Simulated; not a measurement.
# Co2F5O, a composed functional +U: a self-consistent calculation at fixed positions

Program: an electronic-structure code (development build), plane waves with its own PAW datasets. The cell is a crystal's, with a point defect. It was generated, and needn't be a real material.

## Input

Lengths are in Å, energies in eV and positions fractional. Keys for the starting density, mixing and convergence are left out.

```yaml
crystal:
  lattice:
    - [5.364313, -0.243509, 0.060953]
    - [-2.644496, 4.465558, -0.094644]
    - [-2.464547, 1.584456, 4.225028]
  atoms:
    - { symbol: Co, position: [0.957722, 0.9915, 0.006524], spin: 3.0 }
    - { symbol: Co, position: [0.467964, 0.547862, 0.467863], spin: -3.0 }
    - { symbol: F, position: [0.817728, 0.666732, 0.305095] }
    - { symbol: O, position: [0.700845, 0.815966, 0.662077] }
    - { symbol: F, position: [0.789077, 0.268038, 0.926738] }
    - { symbol: F, position: [0.170806, 0.280341, 0.743986] }
    - { symbol: F, position: [0.297261, 0.178463, 0.346713] }
    - { symbol: F, position: [0.260242, 0.74852, 0.193803] }
kpoints:
  mp_grid: { grid: [4, 5, 4], shift: [0.5, 0.5, 0.0] }
magnetization:
  spin_polarized: true
scf:
  occupations: { method: fermi_dirac }
hamiltonian:
  pseudopotentials: { kind: paw }
  xc: { exchange: slater, correlation: vwn5 }
  hubbard:
    sites: [{ species: Co, l: d, u_eff: 2.43 }]
    projectors: all-electron-ortho-atomic
basis:
  ecutwfc: 420
```

## Result

- Free energy: -14641.0820 eV per cell, -1830.1352 eV per atom (its zero depends on the PAW datasets)
- Energy extrapolated to zero smearing: -14641.0613 eV per cell
- Valence electrons: 75
- k-points at the start of the run: 40
- Spin: collinear
- Total spin moment of the cell: about 0.9 μB

Electrons near each atom are the smooth valence density's integral over a sphere (radii in Å: Co 1.39, F 0.96, O 0.95). The spheres may overlap, only waves up to 11 Å⁻¹ are summed, and the values aren't ionic charges. The spin moments are the program's own, from other spheres that don't overlap.

| Atom | Electrons | Spin moment, μB |
|---|---|---|
| Co 1 | 17.89 | 2.69 |
| Co 2 | 18.24 | -1.79 |
| F 3 | 6.73 | 0.14 |
| O 4 | 5.57 | -0.38 |
| F 5 | 6.61 | 0.20 |
| F 6 | 6.72 | 0.11 |
| F 7 | 6.66 | 0.03 |
| F 8 | 6.80 | -0.03 |

Long-wave Fourier components of the smooth valence density, as its integral over the cell times exp(-iG·r), in electrons:

| h k l | d, Å | Re | Im |
|---|---|---|---|
| 1 0 0 | 4.295 | 3.01 | -0.07 |
| 1 -1 -1 | 4.284 | 1.39 | -1.58 |
| 0 0 1 | 4.274 | -0.62 | -6.77 |
| 0 1 0 | 4.123 | 0.32 | 3.24 |
| 1 -1 0 | 3.859 | 29.4 | 8.78 |
| 1 0 -1 | 3.602 | 34.2 | 4.58 |
| 0 1 1 | 3.580 | 34.8 | -4.27 |
| 2 -1 -1 | 2.679 | 15.4 | 9.79 |
| 1 0 1 | 2.665 | 18.2 | 10.6 |
| 0 1 -1 | 2.590 | 10.5 | -8.53 |
| 1 -2 -1 | 2.586 | 11.7 | 6.32 |
| 1 -1 -2 | 2.571 | 6.34 | 2.88 |
| 1 1 0 | 2.509 | 13.0 | -1.89 |
| 2 -1 0 | 2.332 | 1.96 | -3.01 |

This state isn't known to be the ground state.
